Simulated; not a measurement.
# Li2N2O6, a composed functional: a self-consistent calculation at fixed positions

Program: an electronic-structure code (development build), plane waves with its own PAW datasets. The cell matches entry 1011340 of the Crystallography Open Database, at 1.008 times its volume per atom.

## Input

Lengths are in Å, energies in eV and positions fractional. Keys for the starting density, mixing and convergence are left out.

```yaml
crystal:
  lattice:
    - [1.907737, -4.279828, 0.0]
    - [0.0, 2.5651, -3.921311]
    - [5.754559, 0.0, 0.0]
  atoms:
    - { symbol: Li, position: [0.0, 0.0, 0.0] }
    - { symbol: Li, position: [0.0, 0.5, 0.5] }
    - { symbol: "N", position: [0.5, 0.75, 0.75] }
    - { symbol: "N", position: [0.5, 0.25, 0.25] }
    - { symbol: O, position: [0.986, 0.75, 0.75] }
    - { symbol: O, position: [0.5, 0.236, 0.75] }
    - { symbol: O, position: [0.014, 0.264, 0.75] }
    - { symbol: O, position: [0.014, 0.25, 0.25] }
    - { symbol: O, position: [0.5, 0.764, 0.25] }
    - { symbol: O, position: [0.986, 0.736, 0.25] }
kpoints:
  mp_grid: { grid: [5, 5, 4], shift: [0.5, 0.0, 0.5] }
magnetization:
  spin_polarized: false
scf:
  occupations: { method: fermi_dirac }
  lower_state_search: "off"
hamiltonian:
  pseudopotentials: { kind: paw }
  xc:
    exchange: { pbe: { weight: 1.0, kappa: 1.022, mu: 0.1054 } }
    correlation: { pbe: { weight: 1.0, beta: 0.0408 } }
basis:
  ecutwfc: 420
```

## Result

- Free energy: -4487.9226 eV per cell, -448.7923 eV per atom (its zero depends on the PAW datasets)
- Energy extrapolated to zero smearing: -4487.7408 eV per cell
- Valence electrons: 52
- k-points at the start of the run: 30
- Spin: not polarised

Electrons near each atom are the smooth valence density's integral over a sphere (radii in Å: Li 1.40, N 1.02, O 0.95). The spheres may overlap, only waves up to 11 Å⁻¹ are summed, and the values aren't ionic charges.

| Atom | Electrons |
|---|---|
| Li 1 | 5.31 |
| Li 2 | 5.31 |
| N 3 | 3.90 |
| N 4 | 3.90 |
| O 5 | 5.21 |
| O 6 | 5.21 |
| O 7 | 5.21 |
| O 8 | 5.21 |
| O 9 | 5.21 |
| O 10 | 5.21 |

Long-wave Fourier components of the smooth valence density, as its integral over the cell times exp(-iG·r), in electrons:

| h k l | d, Å | Re | Im |
|---|---|---|---|
| 0 1 1 | 3.582 | 6.66 | 0.00 |
| 1 0 0 | 3.582 | 6.65 | 0.00 |
| 1 -1 1 | 3.582 | 6.66 | 0.00 |
| 1 -1 -1 | 2.777 | 1.39 | 0.00 |
| 0 1 -1 | 2.777 | 1.39 | 0.00 |
| 1 0 2 | 2.777 | 1.39 | 0.00 |
| 0 0 2 | 2.539 | -23.5 | 0.00 |
| 1 1 1 | 2.343 | 0.92 | 0.00 |
| 1 -2 0 | 2.343 | 0.91 | 0.00 |
| 2 -1 1 | 2.343 | 0.92 | 0.00 |
| 1 1 0 | 2.127 | -2.21 | 0.00 |
| 1 1 2 | 2.127 | 2.21 | 0.00 |
| 1 -2 1 | 2.127 | 2.21 | 0.00 |
| 1 -2 -1 | 2.127 | -2.21 | 0.00 |

This state isn't known to be the ground state.
